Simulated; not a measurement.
# F6I2Sn4, PBE: a self-consistent calculation at fixed positions

Program: an electronic-structure code (development build), plane waves with its own PAW datasets. The cell is strained, with displaced atoms. It was generated, and needn't be a real material.

## Input

Lengths are in Å, energies in eV and positions fractional. Keys for the starting density, mixing and convergence are left out.

```yaml
crystal:
  lattice:
    - [0.033859, 4.395337, -0.026962]
    - [7.009553, -2.145374, -0.020657]
    - [0.047229, 0.057613, -9.520557]
  atoms:
    - { symbol: F, position: [0.234107, 0.411669, 0.454187] }
    - { symbol: F, position: [0.765786, 0.581508, 0.962993] }
    - { symbol: F, position: [0.214727, 0.414923, 0.04568] }
    - { symbol: F, position: [0.805297, 0.598739, 0.538418] }
    - { symbol: I, position: [0.000615, 0.027838, 0.742719] }
    - { symbol: I, position: [0.996205, 0.977944, 0.250365] }
    - { symbol: F, position: [0.283511, 0.567332, 0.744869] }
    - { symbol: F, position: [0.712431, 0.422117, 0.242219] }
    - { symbol: Sn, position: [0.368365, 0.723254, 0.560261] }
    - { symbol: Sn, position: [0.643502, 0.280693, 0.06819] }
    - { symbol: Sn, position: [0.367787, 0.724644, 0.928] }
    - { symbol: Sn, position: [0.624038, 0.263855, 0.433777] }
kpoints:
  mp_grid: { grid: [4, 3, 2], shift: [0.5, 0.5, 0.5] }
magnetization:
  spin_polarized: false
scf:
  occupations: { method: fermi_dirac }
  lower_state_search: "off"
hamiltonian:
  pseudopotentials: { kind: paw }
  xc: pbe
basis:
  ecutwfc: 420
```

## Result

- Free energy: -43977.3438 eV per cell, -3664.7786 eV per atom (its zero depends on the PAW datasets)
- Energy extrapolated to zero smearing: -43977.3438 eV per cell
- Valence electrons: 132
- k-points at the start of the run: 12
- Spin: not polarised

Electrons near each atom are the smooth valence density's integral over a sphere (radii in Å: F 0.96, I 1.40, Sn 1.40). The spheres may overlap, only waves up to 11 Å⁻¹ are summed, and the values aren't ionic charges.

| Atom | Electrons |
|---|---|
| F 1 | 6.67 |
| F 2 | 6.68 |
| F 3 | 6.67 |
| F 4 | 6.67 |
| I 5 | 15.07 |
| I 6 | 15.07 |
| F 7 | 6.73 |
| F 8 | 6.76 |
| Sn 9 | 12.01 |
| Sn 10 | 12.16 |
| Sn 11 | 11.99 |
| Sn 12 | 11.95 |

Long-wave Fourier components of the smooth valence density, as the integral over the cell of the density times exp(-iG·r), in electrons:

| h k l | d, Å | Re | Im |
|---|---|---|---|
| 0 0 1 | 9.520 | -1.08 | -0.84 |
| 0 1 0 | 7.026 | -12.0 | -0.78 |
| 0 1 1 | 5.679 | -25.4 | -0.66 |
| 0 1 -1 | 5.627 | 21.0 | -0.90 |
| 0 0 2 | 4.760 | 11.1 | -1.43 |
| 1 0 0 | 4.213 | 0.50 | 0.14 |
| 1 -1 0 | 4.176 | 5.75 | 1.04 |
| 0 1 2 | 3.958 | -36.2 | 1.89 |
| 0 1 -2 | 3.923 | -34.1 | 0.94 |
| 1 0 1 | 3.873 | 17.1 | 2.00 |
| 1 -1 1 | 3.837 | -21.9 | -0.11 |
| 1 0 -1 | 3.832 | -17.7 | 1.54 |
| 1 -1 -1 | 3.813 | 20.6 | -0.26 |
| 0 2 0 | 3.513 | 4.84 | -1.34 |

This state isn't known to be the ground state.
